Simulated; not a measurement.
# LaSi2Ru2Co, r2SCAN: a self-consistent calculation at fixed positions

Program: an electronic-structure code (development build), plane waves with its own PAW datasets. The cell is a crystal's, with a point defect. It was generated, and needn't be a real material.

## Input

Lengths are in Å, energies in eV and positions fractional. Keys for the starting density, mixing and convergence are left out.

```yaml
crystal:
  lattice:
    - [5.980845, -0.031625, -0.104868]
    - [-3.017811, 5.285087, -0.172973]
    - [-0.056998, -0.141465, 3.404524]
  atoms:
    - { symbol: La, position: [0.99415, 0.001744, 0.991728] }
    - { symbol: Si, position: [0.327615, 0.667316, 0.00226] }
    - { symbol: Si, position: [0.664743, 0.342824, 0.995926] }
    - { symbol: Ru, position: [0.500558, 0.003517, 0.498791] }
    - { symbol: Ru, position: [0.501902, 0.495534, 0.507773] }
    - { symbol: Co, position: [0.012477, 0.497543, 0.479841] }
kpoints:
  mp_grid: { grid: [4, 4, 5], shift: [0.5, 0.5, 0.0] }
magnetization:
  spin_polarized: false
scf:
  occupations: { method: fermi_dirac }
  lower_state_search: "off"
hamiltonian:
  pseudopotentials: { kind: paw }
  xc: r2scan
basis:
  ecutwfc: 500
```

## Result

- Free energy: -24458.5971 eV per cell, -4076.4328 eV per atom (its zero depends on the PAW datasets)
- Energy extrapolated to zero smearing: -24458.5552 eV per cell
- Valence electrons: 68
- k-points at the start of the run: 40
- Spin: not polarised

Electrons near each atom are the smooth valence density's integral over a sphere (radii in Å: La 1.40, Si 1.40, Ru 1.40, Co 1.39). The spheres may overlap, only waves up to 11 Å⁻¹ are summed, and the values aren't ionic charges.

| Atom | Electrons |
|---|---|
| La 1 | 8.13 |
| Si 2 | 3.75 |
| Si 3 | 3.82 |
| Ru 4 | 15.24 |
| Ru 5 | 15.29 |
| Co 6 | 16.71 |

Long-wave Fourier components of the smooth valence density, as its integral over the cell times exp(-iG·r), in electrons:

| h k l | d, Å | Re | Im |
|---|---|---|---|
| 0 1 0 | 5.255 | -10.5 | -0.91 |
| 1 -1 0 | 5.225 | -10.3 | 0.86 |
| 1 0 0 | 5.168 | -6.67 | -0.78 |
| 0 0 1 | 3.394 | -27.1 | -0.98 |
| 1 -2 0 | 3.039 | -0.84 | -0.65 |
| 1 1 0 | 3.006 | -6.75 | 1.30 |
| 2 -1 0 | 2.989 | -6.66 | 3.36 |
| 0 1 -1 | 2.967 | 15.2 | -0.58 |
| 1 0 -1 | 2.935 | 9.64 | 2.75 |
| 1 -1 1 | 2.861 | 15.1 | 1.81 |
| 1 -1 -1 | 2.831 | 14.6 | -2.75 |
| 1 0 1 | 2.748 | 8.26 | -0.83 |
| 0 1 1 | 2.747 | 14.5 | 1.81 |
| 0 2 0 | 2.627 | 30.9 | 0.43 |

This state isn't known to be the ground state.
